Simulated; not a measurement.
# ReBr6K2, r2SCAN: a self-consistent calculation at fixed positions

Program: an electronic-structure code (development build), plane waves with its own PAW datasets. The cell matches entry 4124686 of the Crystallography Open Database, at 0.990 times its volume per atom.

## Input

Lengths are in Å, energies in eV and positions fractional. Keys for the starting density, mixing and convergence are left out.

```yaml
crystal:
  lattice:
    - [0.0, 5.204714, 5.204714]
    - [5.204714, 0.0, 5.204714]
    - [5.204714, 5.204714, 0.0]
  atoms:
    - { symbol: Re, position: [0.0, 0.0, 0.0] }
    - { symbol: Br, position: [0.761, 0.239, 0.239] }
    - { symbol: Br, position: [0.239, 0.761, 0.239] }
    - { symbol: Br, position: [0.239, 0.761, 0.761] }
    - { symbol: Br, position: [0.761, 0.239, 0.761] }
    - { symbol: Br, position: [0.239, 0.239, 0.761] }
    - { symbol: Br, position: [0.761, 0.761, 0.239] }
    - { symbol: K, position: [0.25, 0.25, 0.25] }
    - { symbol: K, position: [0.75, 0.75, 0.75] }
kpoints:
  mp_grid: { grid: [3, 3, 3], shift: [0.0, 0.0, 0.0] }
magnetization:
  spin_polarized: false
scf:
  occupations: { method: fermi_dirac }
  lower_state_search: "off"
hamiltonian:
  pseudopotentials: { kind: paw }
  xc: r2scan
basis:
  ecutwfc: 500
```

## Result

- Free energy: -30732.5048 eV per cell, -3414.7228 eV per atom (its zero depends on the PAW datasets)
- Energy extrapolated to zero smearing: -30732.3619 eV per cell
- Valence electrons: 75
- k-points at the start of the run: 4
- Spin: not polarised

Electrons near each atom are the smooth valence density's integral over a sphere (radii in Å: Re 1.40, Br 1.40, K 1.40). The spheres may overlap, only waves up to 11 Å⁻¹ are summed, and the values aren't ionic charges.

| Atom | Electrons |
|---|---|
| Re 1 | 13.56 |
| Br 2 | 6.15 |
| Br 3 | 6.15 |
| Br 4 | 6.15 |
| Br 5 | 6.15 |
| Br 6 | 6.15 |
| Br 7 | 6.15 |
| K 8 | 7.78 |
| K 9 | 7.78 |

Long-wave Fourier components of the smooth valence density, as its integral over the cell times exp(-iG·r), in electrons:

| h k l | d, Å | Re | Im |
|---|---|---|---|
| 0 0 1 | 6.010 | 14.9 | 0.00 |
| 0 1 0 | 6.010 | 14.9 | 0.00 |
| 1 0 0 | 6.010 | 14.9 | 0.00 |
| 1 1 1 | 6.010 | 14.9 | 0.00 |
| 0 1 1 | 5.205 | 8.45 | 0.00 |
| 1 0 1 | 5.205 | 8.45 | 0.00 |
| 1 1 0 | 5.205 | 8.45 | 0.00 |
| 0 1 -1 | 3.680 | 13.7 | 0.00 |
| 1 0 -1 | 3.680 | 13.7 | 0.00 |
| 1 1 2 | 3.680 | 13.7 | 0.00 |
| 1 2 1 | 3.680 | 13.7 | 0.00 |
| 1 -1 0 | 3.680 | 13.7 | 0.00 |
| 2 1 1 | 3.680 | 13.7 | 0.00 |
| 0 1 2 | 3.139 | 8.10 | 0.00 |

This state isn't known to be the ground state.
